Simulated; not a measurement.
# Cd4Pd4Eu4, a composed functional: a self-consistent calculation at fixed positions

Program: an electronic-structure code (development build), plane waves with its own PAW datasets. The cell is strained, with displaced atoms. It was generated, and needn't be a real material.

## Input

Lengths are in Å, energies in eV and positions fractional. Keys for the starting density, mixing and convergence are left out.

```yaml
crystal:
  lattice:
    - [7.507213, 0.001214, 0.051909]
    - [0.000716, 4.436889, 0.040812]
    - [0.060107, 0.080148, 8.658362]
  atoms:
    - { symbol: Cd, position: [0.114847, 0.250736, 0.045376] }
    - { symbol: Cd, position: [0.372859, 0.783327, 0.593768] }
    - { symbol: Cd, position: [0.632404, 0.30742, 0.465506] }
    - { symbol: Cd, position: [0.874668, 0.721152, 0.949902] }
    - { symbol: Pd, position: [0.276561, 0.210927, 0.370935] }
    - { symbol: Pd, position: [0.246697, 0.833835, 0.869922] }
    - { symbol: Pd, position: [0.720611, 0.23261, 0.12905] }
    - { symbol: Pd, position: [0.724002, 0.696012, 0.614089] }
    - { symbol: Eu, position: [0.001587, 0.227127, 0.674018] }
    - { symbol: Eu, position: [0.444152, 0.707899, 0.176283] }
    - { symbol: Eu, position: [0.531297, 0.249443, 0.799368] }
    - { symbol: Eu, position: [0.958342, 0.731898, 0.334128] }
kpoints:
  mp_grid: { grid: [3, 4, 2], shift: [0.0, 0.0, 0.5] }
magnetization:
  spin_polarized: false
scf:
  occupations: { method: fermi_dirac }
  lower_state_search: "off"
hamiltonian:
  pseudopotentials: { kind: paw }
  xc:
    exchange: { pbe: { weight: 1.0, kappa: 0.929, mu: 0.2782 } }
    correlation: pbesol
basis:
  ecutwfc: 420
```

## Result

- Free energy: -96738.8981 eV per cell, -8061.5748 eV per atom (its zero depends on the PAW datasets)
- Energy extrapolated to zero smearing: -96737.9381 eV per cell
- Valence electrons: 220
- k-points at the start of the run: 12
- Spin: not polarised

Electrons near each atom are the smooth valence density's integral over a sphere (radii in Å: Cd 1.40, Pd 1.40, Eu 1.40). The spheres may overlap, only waves up to 11 Å⁻¹ are summed, and the values aren't ionic charges.

| Atom | Electrons |
|---|---|
| Cd 1 | 18.82 |
| Cd 2 | 18.93 |
| Cd 3 | 19.08 |
| Cd 4 | 18.79 |
| Pd 5 | 17.24 |
| Pd 6 | 17.38 |
| Pd 7 | 17.22 |
| Pd 8 | 17.57 |
| Eu 9 | 14.75 |
| Eu 10 | 14.73 |
| Eu 11 | 14.81 |
| Eu 12 | 14.72 |

Long-wave Fourier components of the smooth valence density, as its integral over the cell times exp(-iG·r), in electrons:

| h k l | d, Å | Re | Im |
|---|---|---|---|
| 0 0 1 | 8.657 | -2.54 | 7.19 |
| 1 0 0 | 7.507 | -5.96 | 2.57 |
| 1 0 1 | 5.711 | 25.3 | -7.91 |
| 1 0 -1 | 5.633 | 24.8 | -3.57 |
| 0 1 0 | 4.436 | -0.62 | -2.34 |
| 0 0 2 | 4.328 | 16.5 | -9.35 |
| 0 1 1 | 3.978 | -10.8 | 6.39 |
| 0 1 -1 | 3.919 | 21.8 | -5.85 |
| 1 1 0 | 3.819 | 5.52 | -19.2 |
| 1 -1 0 | 3.819 | -0.29 | -22.6 |
| 1 0 2 | 3.772 | 28.3 | 19.0 |
| 2 0 0 | 3.753 | -11.4 | 3.30 |
| 1 0 -2 | 3.727 | -11.2 | -2.54 |
| 1 1 1 | 3.524 | 10.7 | 8.05 |

This state isn't known to be the ground state.
